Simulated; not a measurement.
# In2F6, r2SCAN: a self-consistent calculation at fixed positions

Program: an electronic-structure code (development build), plane waves with its own PAW datasets. The cell is a crystal's, with a point defect. It was generated, and needn't be a real material.

## Input

Lengths are in Å, energies in eV and positions fractional. Keys for the starting density, mixing and convergence are left out.

```yaml
crystal:
  lattice:
    - [5.345992, -0.002281, 0.003059]
    - [-2.674971, 4.644758, 0.000734]
    - [-2.670945, 1.551329, 4.749343]
  atoms:
    - { symbol: In, position: [0.032097, 0.053078, 0.918863] }
    - { symbol: F, position: [0.476403, 0.488078, 0.471675] }
    - { symbol: In, position: [0.854191, 0.713727, 0.721931] }
    - { symbol: F, position: [0.294244, 0.347546, 0.821937] }
    - { symbol: F, position: [0.632805, 0.144874, 0.745609] }
    - { symbol: F, position: [0.165009, 0.266694, 0.294081] }
    - { symbol: F, position: [0.761102, 0.596233, 0.291318] }
    - { symbol: F, position: [0.362267, 0.83431, 0.272176] }
kpoints:
  mp_grid: { grid: [4, 4, 4], shift: [0.0, 0.0, 0.5] }
magnetization:
  spin_polarized: false
scf:
  occupations: { method: fermi_dirac }
  lower_state_search: "off"
hamiltonian:
  pseudopotentials: { kind: paw }
  xc: r2scan
total_charge: 2
basis:
  ecutwfc: 500
```

## Result

- Free energy: -16073.0680 eV per cell, -2009.1335 eV per atom (its zero depends on the PAW datasets)
- Energy extrapolated to zero smearing: -16072.9382 eV per cell
- Valence electrons: 66
- k-points at the start of the run: 32
- Spin: not polarised

Electrons near each atom are the smooth valence density's integral over a sphere (radii in Å: In 1.40, F 0.96). The spheres may overlap, only waves up to 11 Å⁻¹ are summed, and the values aren't ionic charges.

| Atom | Electrons |
|---|---|
| In 1 | 12.94 |
| F 2 | 6.47 |
| In 3 | 11.27 |
| F 4 | 6.98 |
| F 5 | 6.55 |
| F 6 | 6.43 |
| F 7 | 6.42 |
| F 8 | 6.46 |

Long-wave Fourier components of the smooth valence density, as its integral over the cell times exp(-iG·r), in electrons:

| h k l | d, Å | Re | Im |
|---|---|---|---|
| 0 0 1 | 4.750 | -0.80 | 6.94 |
| 0 1 0 | 4.414 | -1.49 | -1.62 |
| 1 -1 -1 | 4.407 | -1.90 | -3.87 |
| 1 0 0 | 4.407 | 2.57 | -0.51 |
| 0 1 1 | 3.892 | 17.6 | 0.68 |
| 1 -1 0 | 3.886 | 21.8 | -4.26 |
| 1 0 -1 | 3.881 | 20.2 | -9.62 |
| 1 0 1 | 2.826 | 1.81 | 0.88 |
| 0 1 -1 | 2.825 | 5.92 | -9.76 |
| 1 -1 -2 | 2.824 | 8.95 | -6.94 |
| 1 -2 -1 | 2.680 | -1.62 | 1.60 |
| 1 1 0 | 2.678 | -3.86 | -1.17 |
| 2 -1 -1 | 2.673 | -4.89 | -4.41 |
| 0 1 2 | 2.430 | 6.96 | -2.78 |

This state isn't known to be the ground state.
